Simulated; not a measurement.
# PrTl, HSE06: a self-consistent calculation at fixed positions

Program: an electronic-structure code (development build), plane waves with its own PAW datasets. The cell is a known structure type with other elements put in, at an estimated volume. It was generated, and needn't be a real material.

## Input

Lengths are in Å, energies in eV and positions fractional. Keys for the starting density, mixing and convergence are left out.

```yaml
crystal:
  lattice:
    - [3.920142, 0.0, 0.0]
    - [0.0, 3.920142, 0.0]
    - [0.0, 0.0, 3.920142]
  atoms:
    - { symbol: Pr, position: [0.0, 0.0, 0.0] }
    - { symbol: Tl, position: [0.5, 0.5, 0.5] }
kpoints:
  mp_grid: { grid: [3, 3, 3], shift: [0, 0, 0] }
magnetization:
  spin_polarized: false
scf:
  occupations: { method: fermi_dirac, width: 0.0359 }
hamiltonian:
  pseudopotentials: { kind: paw }
  xc: hse06
basis:
  ecutwfc: 420
```

## Result

The hybrid ran on the mesh above. Its free energy and density were then corrected to a 5×5×5 mesh, by adding the change that a PBE run showed between the two meshes.

- Free energy: -18384.6788 eV per cell, -9192.3394 eV per atom (its zero depends on the PAW datasets)
- Valence electrons: 26
- k-points at the start of the run: 4
- Spin: not polarised

Electrons near each atom are the smooth valence density's integral over a sphere (radii in Å: Pr 1.40, Tl 1.40). The spheres may overlap, only waves up to 11 Å⁻¹ are summed, and the values aren't ionic charges.

| Atom | Electrons |
|---|---|
| Pr 1 | 10.33 |
| Tl 2 | 11.35 |

Long-wave Fourier components of the smooth valence density, as its integral over the cell times exp(-iG·r), in electrons:

| h k l | d, Å | Re | Im |
|---|---|---|---|
| 0 0 1 | 3.920 | -1.27 | 0.00 |
| 0 1 0 | 3.920 | -1.27 | 0.00 |
| 1 0 0 | 3.920 | -1.27 | 0.00 |
| 0 1 1 | 2.772 | 11.1 | 0.00 |
| 0 1 -1 | 2.772 | 11.1 | 0.00 |
| 1 0 1 | 2.772 | 11.1 | 0.00 |
| 1 0 -1 | 2.772 | 11.1 | 0.00 |
| 1 1 0 | 2.772 | 11.1 | 0.00 |
| 1 -1 0 | 2.772 | 11.1 | 0.00 |
| 1 1 1 | 2.263 | -1.28 | 0.00 |
| 1 1 -1 | 2.263 | -1.28 | 0.00 |
| 1 -1 1 | 2.263 | -1.28 | 0.00 |
| 1 -1 -1 | 2.263 | -1.28 | 0.00 |
| 0 0 2 | 1.960 | 5.92 | 0.00 |

A later search on this cell and these settings reached a lower state, so the state above isn't the ground state.
